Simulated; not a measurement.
# N2Sn2Be2, r2SCAN: a self-consistent calculation at fixed positions

Program: an electronic-structure code (development build), plane waves with its own PAW datasets. The cell is a known structure type with other elements put in, at an estimated volume. It was generated, and needn't be a real material.

## Input

Lengths are in Å, energies in eV and positions fractional. Keys for the starting density, mixing and convergence are left out.

```yaml
crystal:
  lattice:
    - [-1.892003, 2.982828, 3.266706]
    - [3.784006, 0.0, 0.0]
    - [1.892003, 2.982828, -3.266706]
  atoms:
    - { symbol: "N", position: [0.89909, 0.68259, 0.53391] }
    - { symbol: "N", position: [0.46609, 0.68259, 0.10091] }
    - { symbol: Sn, position: [0.3206, 0.013, 0.2946] }
    - { symbol: Sn, position: [0.7054, 0.013, 0.6794] }
    - { symbol: Be, position: [0.3058, 0.3058, 0.6942] }
    - { symbol: Be, position: [0.8876, 0.3876, 0.1124] }
kpoints:
  mp_grid: { grid: [4, 6, 4], shift: [0.0, 0.0, 0.0] }
magnetization:
  spin_polarized: false
scf:
  occupations: { method: cold, width: 0.1768 }
  lower_state_search: "off"
hamiltonian:
  pseudopotentials: { kind: paw }
  xc: r2scan
basis:
  ecutwfc: 500
```

## Result

- Free energy: -13022.7523 eV per cell, -2170.4587 eV per atom (its zero depends on the PAW datasets)
- Energy extrapolated to zero smearing: -13022.7551 eV per cell
- Valence electrons: 42
- k-points at the start of the run: 34
- Spin: not polarised

Electrons near each atom are the smooth valence density's integral over a sphere (radii in Å: N 1.02, Sn 1.40, Be 1.31). The spheres may overlap, only waves up to 11 Å⁻¹ are summed, and the values aren't ionic charges.

| Atom | Electrons |
|---|---|
| N 1 | 4.72 |
| N 2 | 4.72 |
| Sn 3 | 12.81 |
| Sn 4 | 12.81 |
| Be 5 | 1.71 |
| Be 6 | 1.47 |

Long-wave Fourier components of the smooth valence density, as its integral over the cell times exp(-iG·r), in electrons:

| h k l | d, Å | Re | Im |
|---|---|---|---|
| 1 0 0 | 4.405 | -7.78 | 1.87 |
| 0 0 1 | 4.405 | -7.78 | -1.87 |
| 0 1 0 | 3.275 | 13.8 | 4.32 |
| 1 -1 -1 | 3.275 | 13.8 | 4.29 |
| 1 0 -1 | 3.267 | 12.0 | -7.35 |
| 1 -1 0 | 3.195 | -4.57 | -0.01 |
| 0 1 1 | 3.195 | -4.57 | 0.01 |
| 1 0 1 | 2.983 | -17.2 | 0.00 |
| 0 1 -1 | 2.284 | -5.12 | -0.08 |
| 1 1 0 | 2.284 | -5.12 | -0.08 |
| 1 -1 -2 | 2.284 | -5.11 | -0.09 |
| 2 -1 -1 | 2.284 | -5.11 | -0.09 |
| 1 1 1 | 2.205 | -7.05 | -3.28 |
| 1 -1 1 | 2.205 | -7.05 | 3.28 |

This state isn't known to be the ground state.
